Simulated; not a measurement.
# O8S2Cd2, PBE: a self-consistent calculation at fixed positions

Program: an electronic-structure code (development build), plane waves with its own PAW datasets. The cell is strained, with displaced atoms. It was generated, and needn't be a real material.

## Input

Lengths are in Å, energies in eV and positions fractional. Keys for the starting density, mixing and convergence are left out.

```yaml
crystal:
  lattice:
    - [4.789182, -0.098514, -0.078647]
    - [-0.098953, 4.801848, 0.086501]
    - [-0.109776, 0.120204, 6.781167]
  atoms:
    - { symbol: O, position: [0.361639, 0.671753, 0.002299] }
    - { symbol: O, position: [0.647229, 0.156998, 0.504136] }
    - { symbol: S, position: [0.681059, 0.740781, 0.001091] }
    - { symbol: S, position: [0.323762, 0.220998, 0.49669] }
    - { symbol: O, position: [0.692273, 0.03386, 0.992401] }
    - { symbol: O, position: [0.29387, 0.54062, 0.501044] }
    - { symbol: Cd, position: [0.140128, 0.251719, 0.986629] }
    - { symbol: Cd, position: [0.858693, 0.747958, 0.491135] }
    - { symbol: O, position: [0.805822, 0.602761, 0.164742] }
    - { symbol: O, position: [0.800299, 0.615703, 0.819341] }
    - { symbol: O, position: [0.187945, 0.104704, 0.679402] }
    - { symbol: O, position: [0.205792, 0.091373, 0.323824] }
kpoints:
  mp_grid: { grid: [4, 4, 3], shift: [0.0, 0.0, 0.5] }
magnetization:
  spin_polarized: false
scf:
  occupations: { method: fermi_dirac }
  lower_state_search: "off"
hamiltonian:
  pseudopotentials: { kind: paw }
  xc: pbe
basis:
  ecutwfc: 420
```

## Result

- Free energy: -22847.6630 eV per cell, -1903.9719 eV per atom (its zero depends on the PAW datasets)
- Energy extrapolated to zero smearing: -22847.6630 eV per cell
- Valence electrons: 100
- k-points at the start of the run: 26
- Spin: not polarised

Electrons near each atom are the smooth valence density's integral over a sphere (radii in Å: O 0.95, S 1.32, Cd 1.40). The spheres may overlap, only waves up to 11 Å⁻¹ are summed, and the values aren't ionic charges.

| Atom | Electrons |
|---|---|
| O 1 | 5.84 |
| O 2 | 5.78 |
| S 3 | 10.41 |
| S 4 | 9.46 |
| O 5 | 6.03 |
| O 6 | 5.82 |
| Cd 7 | 18.46 |
| Cd 8 | 18.46 |
| O 9 | 6.05 |
| O 10 | 5.87 |
| O 11 | 5.91 |
| O 12 | 5.98 |

Long-wave Fourier components of the smooth valence density, as the integral over the cell of the density times exp(-iG·r), in electrons:

| h k l | d, Å | Re | Im |
|---|---|---|---|
| 0 0 1 | 6.775 | 0.28 | 1.13 |
| 0 1 0 | 4.797 | 0.96 | 1.22 |
| 1 0 0 | 4.784 | 14.6 | 0.20 |
| 0 1 1 | 3.981 | -1.22 | -12.2 |
| 1 0 -1 | 3.967 | -1.24 | -8.26 |
| 0 1 -1 | 3.852 | -5.61 | -12.5 |
| 1 0 1 | 3.851 | 0.46 | -6.99 |
| 1 -1 0 | 3.458 | 29.0 | -2.08 |
| 0 0 2 | 3.388 | 41.6 | 3.67 |
| 1 1 0 | 3.321 | -29.8 | -2.38 |
| 1 -1 -1 | 3.141 | 0.72 | 21.1 |
| 1 -1 1 | 3.022 | -3.20 | 22.6 |
| 1 1 1 | 2.985 | -1.39 | -21.8 |
| 1 1 -1 | 2.980 | -3.07 | -20.9 |

This state isn't known to be the ground state.
